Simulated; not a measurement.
# Pd5Th3, a composed functional: a self-consistent calculation at fixed positions

Program: an electronic-structure code (development build), plane waves with its own PAW datasets. The cell matches entry 2310256 of the Crystallography Open Database, at 1.023 times its volume per atom.

## Input

Lengths are in Å, energies in eV and positions fractional. Keys for the starting density, mixing and convergence are left out.

```yaml
crystal:
  lattice:
    - [7.20294946, 0.0, 0.0]
    - [-3.60147473, 6.23794163, 0.0]
    - [0.0, 0.0, 3.92842355]
  atoms:
    - { symbol: Pd, position: [0.35, 0.0, 0.5] }
    - { symbol: Pd, position: [0.65, 0.65, 0.5] }
    - { symbol: Pd, position: [0.0, 0.35, 0.5] }
    - { symbol: Pd, position: [0.3333, 0.6667, 0.0] }
    - { symbol: Pd, position: [0.6667, 0.3333, 0.0] }
    - { symbol: Th, position: [0.78, 0.0, 0.0] }
    - { symbol: Th, position: [0.22, 0.22, 0.0] }
    - { symbol: Th, position: [0.0, 0.78, 0.0] }
kpoints:
  mp_grid: { grid: [3, 3, 5], shift: [0.0, 0.0, 0.0] }
magnetization:
  spin_polarized: false
scf:
  occupations: { method: fermi_dirac }
  lower_state_search: "off"
hamiltonian:
  pseudopotentials: { kind: paw }
  xc: { exchange: slater, correlation: none }
basis:
  ecutwfc: 420
```

## Result

- Free energy: -71468.1994 eV per cell, -8933.5249 eV per atom (its zero depends on the PAW datasets)
- Energy extrapolated to zero smearing: -71468.0610 eV per cell
- Valence electrons: 126
- k-points at the start of the run: 12
- Spin: not polarised

Electrons near each atom are the smooth valence density's integral over a sphere (radii in Å: Pd 1.40, Th 1.40). The spheres may overlap, only waves up to 11 Å⁻¹ are summed, and the values aren't ionic charges.

| Atom | Electrons |
|---|---|
| Pd 1 | 17.25 |
| Pd 2 | 17.25 |
| Pd 3 | 17.25 |
| Pd 4 | 17.21 |
| Pd 5 | 17.21 |
| Th 6 | 8.95 |
| Th 7 | 8.96 |
| Th 8 | 8.95 |

Long-wave Fourier components of the smooth valence density, as its integral over the cell times exp(-iG·r), in electrons:

| h k l | d, Å | Re | Im |
|---|---|---|---|
| 0 1 0 | 6.238 | -6.47 | 0.00 |
| 1 0 0 | 6.238 | -6.47 | 0.00 |
| 1 -1 0 | 6.238 | -6.49 | 0.00 |
| 0 0 1 | 3.928 | 4.13 | 0.00 |
| 1 1 0 | 3.602 | 4.21 | -25.6 |
| 2 -1 0 | 3.602 | 4.21 | 25.6 |
| 1 -2 0 | 3.602 | 4.21 | -25.6 |
| 0 1 1 | 3.324 | -3.77 | 0.00 |
| 0 1 -1 | 3.324 | -3.77 | 0.00 |
| 1 0 1 | 3.324 | -3.77 | 0.00 |
| 1 0 -1 | 3.324 | -3.77 | 0.00 |
| 1 -1 1 | 3.324 | -3.78 | 0.00 |
| 1 -1 -1 | 3.324 | -3.78 | 0.00 |
| 0 2 0 | 3.119 | -10.9 | 0.00 |

This state isn't known to be the ground state.
